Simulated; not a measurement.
# COH2, a composed functional: a self-consistent calculation at fixed positions

Program: an electronic-structure code (development build), plane waves with its own PAW datasets. The system is an isolated atom, molecule or cluster in a periodic box.

## Input

Lengths are in Å, energies in eV and positions fractional. Keys for the starting density, mixing and convergence are left out.

```yaml
crystal:
  lattice:
    - [9.625285, 0.0, 0.0]
    - [0.0, 11.397667, 0.0]
    - [0.0, 0.0, 9.553377]
  atoms:
    - { symbol: C, position: [0.458687534, 0.552300926, 0.508440023], spin: 2.0 }
    - { symbol: O, position: [0.541312466, 0.442238383, 0.509771997] }
    - { symbol: H, position: [0.51718603, 0.617424981, 0.450036049] }
    - { symbol: H, position: [0.481870995, 0.382575019, 0.549963951] }
kpoints:
  mp_grid: { grid: [1, 1, 1], shift: [0.0, 0.0, 0.0] }
magnetization:
  spin_polarized: true
scf:
  occupations: { method: fermi_dirac, width: 0.0478 }
hamiltonian:
  pseudopotentials: { kind: paw }
  xc: { exchange: rpbe, correlation: lda }
basis:
  ecutwfc: 420
```

## Result

- Free energy: -864.4217 eV per cell, -216.1054 eV per atom (its zero depends on the PAW datasets)
- Energy extrapolated to zero smearing: -864.4217 eV per cell
- Valence electrons: 12
- k-points at the start of the run: 1
- Spin: collinear, with every site's spin moment under 0.01 μB

Electrons near each atom are the smooth valence density's integral over a sphere (radii in Å: C 1.06, O 0.95, H 0.66). The spheres may overlap, only waves up to 11 Å⁻¹ are summed, and the values aren't ionic charges.

| Atom | Electrons |
|---|---|
| C 1 | 3.81 |
| O 2 | 5.83 |
| H 3 | 0.91 |
| H 4 | 1.05 |

Long-wave Fourier components of the smooth valence density, as its integral over the cell times exp(-iG·r), in electrons:

| h k l | d, Å | Re | Im |
|---|---|---|---|
| 0 1 0 | 11.398 | -10.6 | -0.77 |
| 1 0 0 | 9.625 | -11.0 | 0.48 |
| 0 0 1 | 9.553 | -11.4 | 0.57 |
| 1 1 0 | 7.354 | 10.6 | 0.33 |
| 1 -1 0 | 7.354 | 8.92 | -1.20 |
| 0 1 1 | 7.322 | 10.4 | 0.24 |
| 0 1 -1 | 7.322 | 9.71 | 1.31 |
| 1 0 1 | 6.780 | 10.5 | -0.99 |
| 1 0 -1 | 6.780 | 10.4 | 0.01 |
| 1 1 1 | 5.827 | -10.4 | 0.24 |
| 1 1 -1 | 5.827 | -9.62 | -0.87 |
| 1 -1 1 | 5.827 | -8.20 | 1.61 |
| 1 -1 -1 | 5.827 | -8.74 | 0.82 |
| 0 2 0 | 5.699 | 7.12 | 1.49 |

This state isn't known to be the ground state.
